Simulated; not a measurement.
# Zn2Pr2, PBE: a self-consistent calculation at fixed positions

Program: an electronic-structure code (development build), plane waves with its own PAW datasets. The cell matches entry 1538181 of the Crystallography Open Database, at 0.961 times its volume per atom.

## Input

Lengths are in Å, energies in eV and positions fractional. Keys for the starting density, mixing and convergence are left out.

```yaml
crystal:
  lattice:
    - [3.6294294, 0.0, 0.0]
    - [0.0, 7.2588588, 0.0]
    - [0.0, 0.0, 3.6294294]
  atoms:
    - { symbol: Zn, position: [0.5, 0.25, 0.5] }
    - { symbol: Zn, position: [0.5, 0.75, 0.5] }
    - { symbol: Pr, position: [0.0, 0.0, 0.0], spin: 2.0 }
    - { symbol: Pr, position: [0.0, 0.5, 0.0], spin: 2.0 }
kpoints:
  mp_grid: { grid: [5, 3, 5], shift: [0.5, 0.0, 0.5] }
magnetization:
  spin_polarized: true
scf:
  occupations: { method: methfessel_paxton, width: 0.0219 }
hamiltonian:
  pseudopotentials: { kind: paw }
  xc: pbe
basis:
  ecutwfc: 420
```

## Result

- Free energy: -20508.1456 eV per cell, -5127.0364 eV per atom (its zero depends on the PAW datasets)
- Energy extrapolated to zero smearing: -20508.1455 eV per cell
- Valence electrons: 50
- k-points at the start of the run: 38 (the crystal's symmetry wasn't imposed)
- Spin: collinear
- Total spin moment of the cell: about 5.4 μB

Electrons near each atom are the smooth valence density's integral over a sphere (radii in Å: Zn 1.40, Pr 1.40). The spheres may overlap, only waves up to 11 Å⁻¹ are summed, and the values aren't ionic charges. The spin moments are the program's own, from other spheres that don't overlap.

| Atom | Electrons | Spin moment, μB |
|---|---|---|
| Zn 1 | 11.20 | 0.07 |
| Zn 2 | 11.20 | 0.07 |
| Pr 3 | 10.59 | 2.31 |
| Pr 4 | 10.59 | 2.31 |

Long-wave Fourier components of the smooth valence density, as its integral over the cell times exp(-iG·r), in electrons:

| h k l | d, Å | Re | Im |
|---|---|---|---|
| 0 0 1 | 3.629 | -4.42 | 0.00 |
| 0 2 0 | 3.629 | -4.45 | 0.00 |
| 1 0 0 | 3.629 | -4.42 | 0.00 |
| 0 2 1 | 2.566 | 24.0 | 0.00 |
| 0 2 -1 | 2.566 | 24.0 | 0.00 |
| 1 0 1 | 2.566 | 24.0 | 0.00 |
| 1 0 -1 | 2.566 | 24.0 | 0.00 |
| 1 2 0 | 2.566 | 24.0 | 0.00 |
| 1 -2 0 | 2.566 | 24.0 | 0.00 |
| 1 2 1 | 2.095 | -7.36 | 0.00 |
| 1 2 -1 | 2.095 | -7.38 | 0.00 |
| 1 -2 1 | 2.095 | -7.36 | 0.00 |
| 1 -2 -1 | 2.095 | -7.38 | 0.00 |
| 0 0 2 | 1.815 | 15.3 | 0.00 |

This state isn't known to be the ground state. An open f shell has many self-consistent states, and a run often ends in a higher one.
